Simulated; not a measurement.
# B4Ir4Ca2, revPBE: a self-consistent calculation at fixed positions

Program: an electronic-structure code (development build), plane waves with its own PAW datasets. The cell is disordered. It was generated, and needn't be a real material.

## Input

Lengths are in Å, energies in eV and positions fractional. Keys for the starting density, mixing and convergence are left out.

```yaml
crystal:
  lattice:
    - [5.84511, 0.571227, 1.437193]
    - [0.57487, 6.397234, -0.005455]
    - [-0.14043, -0.090807, 4.27629]
  atoms:
    - { symbol: B, position: [0.648322, 0.555388, 0.942035] }
    - { symbol: B, position: [0.750672, 0.519534, 0.434261] }
    - { symbol: B, position: [0.857668, 0.7284, 0.166031] }
    - { symbol: B, position: [0.99672, 0.50279, 0.837962] }
    - { symbol: Ir, position: [0.189076, 0.186288, 0.982505] }
    - { symbol: Ir, position: [0.387479, 0.470995, 0.653975] }
    - { symbol: Ir, position: [0.834066, 0.225575, 0.7035] }
    - { symbol: Ir, position: [0.812188, 0.820751, 0.685522] }
    - { symbol: Ca, position: [0.256052, 0.767205, 0.205594] }
    - { symbol: Ca, position: [0.579418, 0.080421, 0.271253] }
kpoints:
  mp_grid: { grid: [3, 3, 4], shift: [0.0, 0.0, 0.5] }
magnetization:
  spin_polarized: false
scf:
  occupations: { method: fermi_dirac, width: 0.091 }
  lower_state_search: "off"
hamiltonian:
  pseudopotentials: { kind: paw }
  xc: revpbe
basis:
  ecutwfc: 420
```

## Result

- Free energy: -52041.9962 eV per cell, -5204.1996 eV per atom (its zero depends on the PAW datasets)
- Energy extrapolated to zero smearing: -52041.8826 eV per cell
- Valence electrons: 100
- k-points at the start of the run: 18
- Spin: not polarised

Electrons near each atom are the smooth valence density's integral over a sphere (radii in Å: B 1.15, Ir 1.40, Ca 1.40). The spheres may overlap, only waves up to 11 Å⁻¹ are summed, and the values aren't ionic charges.

| Atom | Electrons |
|---|---|
| B 1 | 2.71 |
| B 2 | 2.71 |
| B 3 | 2.93 |
| B 4 | 2.79 |
| Ir 5 | 15.80 |
| Ir 6 | 15.98 |
| Ir 7 | 16.01 |
| Ir 8 | 16.17 |
| Ca 9 | 8.65 |
| Ca 10 | 8.73 |

Long-wave Fourier components of the smooth valence density, as the integral over the cell of the density times exp(-iG·r), in electrons:

| h k l | d, Å | Re | Im |
|---|---|---|---|
| 0 1 0 | 6.305 | 0.57 | -9.81 |
| 1 0 0 | 5.812 | 2.23 | 5.05 |
| 1 1 0 | 4.745 | 2.22 | 8.41 |
| 0 0 1 | 4.181 | -0.14 | 21.8 |
| 1 -1 0 | 3.919 | 13.2 | 9.59 |
| 1 0 1 | 3.797 | -6.99 | -6.81 |
| 0 1 -1 | 3.592 | -1.62 | 3.13 |
| 0 1 1 | 3.386 | 14.9 | -16.0 |
| 1 1 1 | 3.351 | -15.3 | -9.75 |
| 1 -1 1 | 3.162 | -9.33 | 14.7 |
| 0 2 0 | 3.152 | -14.1 | -4.24 |
| 1 0 -1 | 3.097 | 18.3 | -21.3 |
| 1 2 0 | 3.021 | -23.8 | -5.11 |
| 1 1 -1 | 2.959 | -4.98 | -18.3 |

This state isn't known to be the ground state.
